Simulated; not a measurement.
# Te5Mo6Ag, PBE: a self-consistent calculation at fixed positions

Program: an electronic-structure code (development build), plane waves with its own PAW datasets. The cell is a crystal's, with a point defect. It was generated, and needn't be a real material.

## Input

Lengths are in Å, energies in eV and positions fractional. Keys for the starting density, mixing and convergence are left out.

```yaml
crystal:
  lattice:
    - [-0.029049, 4.539944, 0.005342]
    - [8.593346, -2.325251, -0.065477]
    - [4.374998, -0.037144, -7.944091]
  atoms:
    - { symbol: Te, position: [0.868792, 0.769273, 0.633709] }
    - { symbol: Te, position: [0.103118, 0.252654, 0.340711] }
    - { symbol: Mo, position: [0.74593, 0.436314, 0.68968] }
    - { symbol: Mo, position: [0.264609, 0.565839, 0.29223] }
    - { symbol: Ag, position: [0.998989, 0.985445, 0.003926] }
    - { symbol: Mo, position: [0.875447, 0.704863, 0.375527] }
    - { symbol: Mo, position: [0.156408, 0.277835, 0.660542] }
    - { symbol: Te, position: [0.7979, 0.640132, 0.104936] }
    - { symbol: Te, position: [0.151238, 0.343707, 0.912968] }
    - { symbol: Te, position: [0.435191, 0.922036, 0.25867] }
    - { symbol: Mo, position: [0.672112, 0.381022, 0.418298] }
    - { symbol: Mo, position: [0.323612, 0.617512, 0.571363] }
kpoints:
  mp_grid: { grid: [4, 3, 3], shift: [0.5, 0.0, 0.0] }
magnetization:
  spin_polarized: false
scf:
  occupations: { method: fermi_dirac }
  lower_state_search: "off"
hamiltonian:
  pseudopotentials: { kind: paw }
  xc: pbe
basis:
  ecutwfc: 420
```

## Result

- Free energy: -72224.1576 eV per cell, -6018.6798 eV per atom (its zero depends on the PAW datasets)
- Energy extrapolated to zero smearing: -72224.0595 eV per cell
- Valence electrons: 183
- k-points at the start of the run: 18
- Spin: not polarised

Electrons near each atom are the smooth valence density's integral over a sphere (radii in Å: Te 1.40, Mo 1.40, Ag 1.40). The spheres may overlap, only waves up to 11 Å⁻¹ are summed, and the values aren't ionic charges.

| Atom | Electrons |
|---|---|
| Te 1 | 14.30 |
| Te 2 | 14.31 |
| Mo 3 | 12.93 |
| Mo 4 | 13.00 |
| Ag 5 | 18.08 |
| Mo 6 | 13.04 |
| Mo 7 | 12.69 |
| Te 8 | 14.36 |
| Te 9 | 14.27 |
| Te 10 | 14.24 |
| Mo 11 | 12.87 |
| Mo 12 | 12.96 |

Long-wave Fourier components of the smooth valence density, as its integral over the cell times exp(-iG·r), in electrons:

| h k l | d, Å | Re | Im |
|---|---|---|---|
| 0 0 1 | 7.912 | -23.1 | -17.2 |
| 0 1 1 | 7.598 | 46.8 | -12.4 |
| 0 1 0 | 7.484 | -32.8 | 7.20 |
| 0 1 2 | 4.530 | 35.0 | 2.00 |
| 0 1 -1 | 4.457 | 10.5 | 4.36 |
| 1 -1 0 | 4.356 | 31.0 | 1.73 |
| 1 0 0 | 4.332 | 35.1 | -2.77 |
| 0 2 1 | 4.289 | 11.9 | -6.85 |
| 1 -1 -1 | 4.073 | 14.5 | -10.1 |
| 1 0 1 | 4.045 | 10.3 | 8.28 |
| 0 0 2 | 3.956 | -2.83 | -1.41 |
| 0 2 2 | 3.799 | -11.4 | -8.93 |
| 0 2 0 | 3.742 | -9.73 | 12.3 |
| 1 -1 1 | 3.603 | 12.2 | 14.9 |

This state isn't known to be the ground state.
